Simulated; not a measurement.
# RhO2H, HSE06: a self-consistent calculation at fixed positions

Program: an electronic-structure code (development build), plane waves with its own PAW datasets. The cell is a crystal's, with a point defect. It was generated, and needn't be a real material.

## Input

Lengths are in Å, energies in eV and positions fractional. Keys for the starting density, mixing and convergence are left out.

```yaml
crystal:
  lattice:
    - [2.888045, 0.021045, 0.090395]
    - [-1.425797, 2.517013, -0.015317]
    - [-1.29696, 0.885803, 4.900275]
  atoms:
    - { symbol: Rh, position: [0.014043, 0.018547, 0.997944], spin: 1.0 }
    - { symbol: O, position: [0.429509, 0.632678, 0.207446] }
    - { symbol: O, position: [0.629834, 0.433483, 0.784557] }
    - { symbol: H, position: [0.443188, 0.516949, 0.486846] }
kpoints:
  mp_grid: { grid: [4, 4, 2], shift: [0, 0, 0] }
magnetization:
  spin_polarized: true
scf:
  occupations: { method: cold, width: 0.0132 }
hamiltonian:
  pseudopotentials: { kind: paw }
  xc: hse06
basis:
  ecutwfc: 420
```

## Result

The hybrid ran on the mesh above. Its free energy and density were then corrected to a 7×7×4 mesh, by adding the change that a PBE run showed between the two meshes.

- Free energy: -7552.4746 eV per cell, -1888.1186 eV per atom (its zero depends on the PAW datasets)
- Valence electrons: 30
- k-points at the start of the run: 20
- Spin: collinear, with every site's spin moment under 0.01 μB

Electrons near each atom are the smooth valence density's integral over a sphere (radii in Å: Rh 1.40, O 0.95, H 0.66). The spheres may overlap, only waves up to 11 Å⁻¹ are summed, and the values aren't ionic charges.

| Atom | Electrons |
|---|---|
| Rh 1 | 17.23 |
| O 2 | 5.83 |
| O 3 | 5.79 |
| H 4 | 0.50 |

Long-wave Fourier components of the smooth valence density, as its integral over the cell times exp(-iG·r), in electrons:

| h k l | d, Å | Re | Im |
|---|---|---|---|
| 0 0 1 | 4.928 | 15.8 | 0.20 |
| 1 0 0 | 2.510 | 2.42 | 0.25 |
| 0 1 0 | 2.482 | 2.34 | 0.30 |
| 0 0 2 | 2.464 | 2.38 | -0.06 |
| 1 -1 -1 | 2.440 | 1.93 | 0.03 |
| 0 1 1 | 2.407 | 11.7 | -1.42 |
| 1 -1 0 | 2.390 | 11.2 | 0.43 |
| 1 0 -1 | 2.340 | 11.3 | -1.35 |
| 1 0 1 | 2.146 | 2.76 | 0.36 |
| 0 1 -1 | 2.065 | 2.64 | 0.13 |
| 1 -1 -2 | 2.027 | 2.76 | 0.20 |
| 1 -1 1 | 1.944 | 11.9 | 0.40 |
| 0 1 2 | 1.942 | 11.7 | -1.48 |
| 1 0 -2 | 1.861 | 10.8 | -1.93 |

This state isn't known to be the ground state.
